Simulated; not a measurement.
# Li2Ni4F8, LDA: a self-consistent calculation at fixed positions

Program: an electronic-structure code (development build), plane waves with its own PAW datasets. The cell is a known structure type with other elements put in, at an estimated volume. It was generated, and needn't be a real material.

## Input

Lengths are in Å, energies in eV and positions fractional. Keys for the starting density, mixing and convergence are left out.

```yaml
crystal:
  lattice:
    - [0.0, 4.27626041, 4.27626041]
    - [4.27626041, 0.0, 4.27626041]
    - [4.27626041, 4.27626041, 0.0]
  atoms:
    - { symbol: Li, position: [0.125, 0.125, 0.125] }
    - { symbol: Li, position: [0.875, 0.875, 0.875] }
    - { symbol: Ni, position: [0.5, 0.5, 0.5], spin: 2.0 }
    - { symbol: Ni, position: [0.0, 0.5, 0.5], spin: 2.0 }
    - { symbol: Ni, position: [0.5, 0.5, 0.0], spin: 2.0 }
    - { symbol: Ni, position: [0.5, 0.0, 0.5], spin: 2.0 }
    - { symbol: F, position: [0.26214, 0.26214, 0.26214] }
    - { symbol: F, position: [0.28642, 0.73786, 0.73786] }
    - { symbol: F, position: [0.26214, 0.26214, 0.71358] }
    - { symbol: F, position: [0.73786, 0.28642, 0.73786] }
    - { symbol: F, position: [0.71358, 0.26214, 0.26214] }
    - { symbol: F, position: [0.73786, 0.73786, 0.73786] }
    - { symbol: F, position: [0.26214, 0.71358, 0.26214] }
    - { symbol: F, position: [0.73786, 0.73786, 0.28642] }
kpoints:
  mp_grid: { grid: [4, 4, 4], shift: [0.0, 0.0, 0.0] }
magnetization:
  spin_polarized: true
scf:
  occupations: { method: gaussian, width: 0.0223 }
hamiltonian:
  pseudopotentials: { kind: paw }
  xc: lda
basis:
  ecutwfc: 420
```

## Result

- Free energy: -29846.8767 eV per cell, -2131.9198 eV per atom (its zero depends on the PAW datasets)
- Energy extrapolated to zero smearing: -29846.8733 eV per cell
- Valence electrons: 134
- k-points at the start of the run: 8
- Spin: collinear
- Total spin moment of the cell: about 6.0 μB

Electrons near each atom are the smooth valence density's integral over a sphere (radii in Å: Li 1.40, Ni 1.38, F 0.96). The spheres may overlap, only waves up to 11 Å⁻¹ are summed, and the values aren't ionic charges. The spin moments are the program's own, from other spheres that don't overlap.

| Atom | Electrons | Spin moment, μB |
|---|---|---|
| Li 1 | 3.08 | 0.00 |
| Li 2 | 3.08 | 0.00 |
| Ni 3 | 17.76 | 1.30 |
| Ni 4 | 17.76 | 1.30 |
| Ni 5 | 17.76 | 1.30 |
| Ni 6 | 17.76 | 1.30 |
| F 7 | 6.71 | 0.08 |
| F 8 | 6.71 | 0.08 |
| F 9 | 6.71 | 0.08 |
| F 10 | 6.71 | 0.08 |
| F 11 | 6.71 | 0.08 |
| F 12 | 6.71 | 0.08 |
| F 13 | 6.71 | 0.08 |
| F 14 | 6.71 | 0.08 |

Long-wave Fourier components of the smooth valence density, as its integral over the cell times exp(-iG·r), in electrons:

| h k l | d, Å | Re | Im |
|---|---|---|---|
| 0 0 1 | 4.938 | -34.4 | 0.00 |
| 0 1 0 | 4.938 | -34.4 | 0.00 |
| 1 0 0 | 4.938 | -34.4 | 0.00 |
| 1 1 1 | 4.938 | 34.4 | 0.00 |
| 0 1 -1 | 3.024 | 4.63 | 0.00 |
| 1 0 -1 | 3.024 | 4.63 | 0.00 |
| 1 1 2 | 3.024 | -4.63 | 0.00 |
| 1 2 1 | 3.024 | -4.63 | 0.00 |
| 1 -1 0 | 3.024 | 4.63 | 0.00 |
| 2 1 1 | 3.024 | -4.63 | 0.00 |
| 0 1 2 | 2.579 | -26.0 | 0.00 |
| 0 2 1 | 2.579 | -26.0 | 0.00 |
| 1 0 2 | 2.579 | -26.0 | 0.00 |
| 1 1 -1 | 2.579 | 26.0 | 0.00 |

This state isn't known to be the ground state.
